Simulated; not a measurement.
# Y2In2F10P, PBE: a self-consistent calculation at fixed positions

Program: an electronic-structure code (development build), plane waves with its own PAW datasets. The cell is a crystal's, with a point defect. It was generated, and needn't be a real material.

## Input

Lengths are in Å, energies in eV and positions fractional. Keys for the starting density, mixing and convergence are left out.

```yaml
crystal:
  lattice:
    - [4.639795, 3.364271, 2.0e-05]
    - [4.639826, -3.364314, 1.0e-06]
    - [3.313113, -3.6e-05, -7.092182]
  atoms:
    - { symbol: "Y", position: [0.574513, 0.432628, 0.75794] }
    - { symbol: "Y", position: [0.455943, 0.552968, 0.234042] }
    - { symbol: In, position: [0.979671, 0.00429, 0.005472] }
    - { symbol: In, position: [0.031797, 0.998758, 0.489562] }
    - { symbol: F, position: [0.939305, 0.057558, 0.747355] }
    - { symbol: F, position: [0.053835, 0.936791, 0.232577] }
    - { symbol: F, position: [0.722277, 0.284607, 0.013157] }
    - { symbol: F, position: [0.724659, 0.260828, 0.485948] }
    - { symbol: F, position: [0.260633, 0.714845, 0.977557] }
    - { symbol: F, position: [0.282005, 0.723405, 0.552464] }
    - { symbol: F, position: [0.750589, 0.794308, 0.127819] }
    - { symbol: F, position: [0.196368, 0.245617, 0.3952] }
    - { symbol: F, position: [0.228956, 0.209016, 0.887096] }
    - { symbol: F, position: [0.810119, 0.760903, 0.604853] }
    - { symbol: P, position: [0.065931, 0.45423, 0.123775] }
kpoints:
  mp_grid: { grid: [4, 4, 3], shift: [0.5, 0.5, 0.5] }
magnetization:
  spin_polarized: false
scf:
  occupations: { method: gaussian, width: 0.0111 }
  lower_state_search: "off"
hamiltonian:
  pseudopotentials: { kind: paw }
  xc: pbe
basis:
  ecutwfc: 420
```

## Result

- Free energy: -27731.9387 eV per cell, -1848.7959 eV per atom (its zero depends on the PAW datasets)
- Energy extrapolated to zero smearing: -27731.9387 eV per cell
- Valence electrons: 123
- k-points at the start of the run: 24
- Spin: not polarised

Electrons near each atom are the smooth valence density's integral over a sphere (radii in Å: Y 1.40, In 1.40, F 0.96, P 1.39). The spheres may overlap, only waves up to 11 Å⁻¹ are summed, and the values aren't ionic charges.

| Atom | Electrons |
|---|---|
| Y 1 | 8.67 |
| Y 2 | 8.75 |
| In 3 | 13.16 |
| In 4 | 13.03 |
| F 5 | 6.81 |
| F 6 | 6.84 |
| F 7 | 6.86 |
| F 8 | 6.77 |
| F 9 | 6.83 |
| F 10 | 6.81 |
| F 11 | 6.84 |
| F 12 | 6.89 |
| F 13 | 6.78 |
| F 14 | 6.76 |
| P 15 | 4.59 |

Long-wave Fourier components of the smooth valence density, as its integral over the cell times exp(-iG·r), in electrons:

| h k l | d, Å | Re | Im |
|---|---|---|---|
| 0 0 1 | 7.092 | 4.49 | -2.61 |
| 0 1 0 | 5.253 | 14.0 | -1.97 |
| 1 0 0 | 5.253 | 22.7 | -0.65 |
| 0 1 1 | 4.884 | 3.96 | 0.57 |
| 1 0 1 | 4.884 | -6.08 | -1.24 |
| 1 1 1 | 4.561 | 0.34 | 6.35 |
| 1 1 0 | 4.204 | 43.1 | 0.28 |
| 1 0 -1 | 3.771 | 3.94 | 2.84 |
| 0 1 -1 | 3.771 | -7.17 | -1.82 |
| 1 1 2 | 3.550 | 19.9 | -1.03 |
| 0 0 2 | 3.546 | 18.7 | -6.04 |
| 0 1 2 | 3.383 | 38.0 | -0.39 |
| 1 0 2 | 3.383 | 32.5 | -2.81 |
| 1 -1 0 | 3.364 | 31.9 | 0.86 |

This state isn't known to be the ground state.
